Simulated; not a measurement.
# PbTiO3, CAM-B3LYP: a self-consistent calculation at fixed positions

Program: an electronic-structure code (development build), plane waves with its own PAW datasets. The cell matches entry 2107529 of the Crystallography Open Database, at 1.020 times its volume per atom.

## Input

Lengths are in Å, energies in eV and positions fractional. Keys for the starting density, mixing and convergence are left out.

```yaml
crystal:
  lattice:
    - [3.99007255, 0.0, 0.0]
    - [0.0, 3.99007255, 0.0]
    - [0.0, 0.0, 3.99007255]
  atoms:
    - { symbol: Pb, position: [0.0, 0.0, 0.0] }
    - { symbol: Ti, position: [0.5, 0.5, 0.5], spin: 1.0 }
    - { symbol: O, position: [0.0, 0.5, 0.5] }
    - { symbol: O, position: [0.5, 0.0, 0.5] }
    - { symbol: O, position: [0.5, 0.5, 0.0] }
kpoints:
  mp_grid: { grid: [3, 3, 3], shift: [0, 0, 0] }
magnetization:
  spin_polarized: true
scf:
  occupations: { method: fermi_dirac, width: 0.0291 }
hamiltonian:
  pseudopotentials: { kind: paw }
  xc: cam_b3lyp
basis:
  ecutwfc: 420
```

## Result

The hybrid ran on the mesh above. Its free energy and density were then corrected to a 5×5×5 mesh, by adding the change that a BLYP run showed between the two meshes.

- Free energy: -16157.1019 eV per cell, -3231.4204 eV per atom (its zero depends on the PAW datasets)
- Valence electrons: 44
- k-points at the start of the run: 4
- Spin: collinear, with every site's spin moment under 0.01 μB

Electrons near each atom are the smooth valence density's integral over a sphere (radii in Å: Pb 1.40, Ti 1.40, O 0.95). The spheres may overlap, only waves up to 11 Å⁻¹ are summed, and the values aren't ionic charges.

| Atom | Electrons |
|---|---|
| Pb 1 | 11.71 |
| Ti 2 | 11.56 |
| O 3 | 5.73 |
| O 4 | 5.73 |
| O 5 | 5.73 |

Long-wave Fourier components of the smooth valence density, as its integral over the cell times exp(-iG·r), in electrons:

| h k l | d, Å | Re | Im |
|---|---|---|---|
| 0 0 1 | 3.990 | -4.32 | 0.00 |
| 0 1 0 | 3.990 | -4.32 | 0.00 |
| 1 0 0 | 3.990 | -4.32 | 0.00 |
| 0 1 1 | 2.821 | 9.30 | 0.00 |
| 0 1 -1 | 2.821 | 9.30 | 0.00 |
| 1 0 1 | 2.821 | 9.30 | 0.00 |
| 1 0 -1 | 2.821 | 9.30 | 0.00 |
| 1 1 0 | 2.821 | 9.30 | 0.00 |
| 1 -1 0 | 2.821 | 9.30 | 0.00 |
| 1 1 1 | 2.304 | 10.8 | 0.00 |
| 1 1 -1 | 2.304 | 10.8 | 0.00 |
| 1 -1 1 | 2.304 | 10.8 | 0.00 |
| 1 -1 -1 | 2.304 | 10.8 | 0.00 |
| 0 0 2 | 1.995 | 18.1 | 0.00 |

This state isn't known to be the ground state. A hybrid can settle in a wrong state on a partly filled d or f shell, so these values are doubtful.
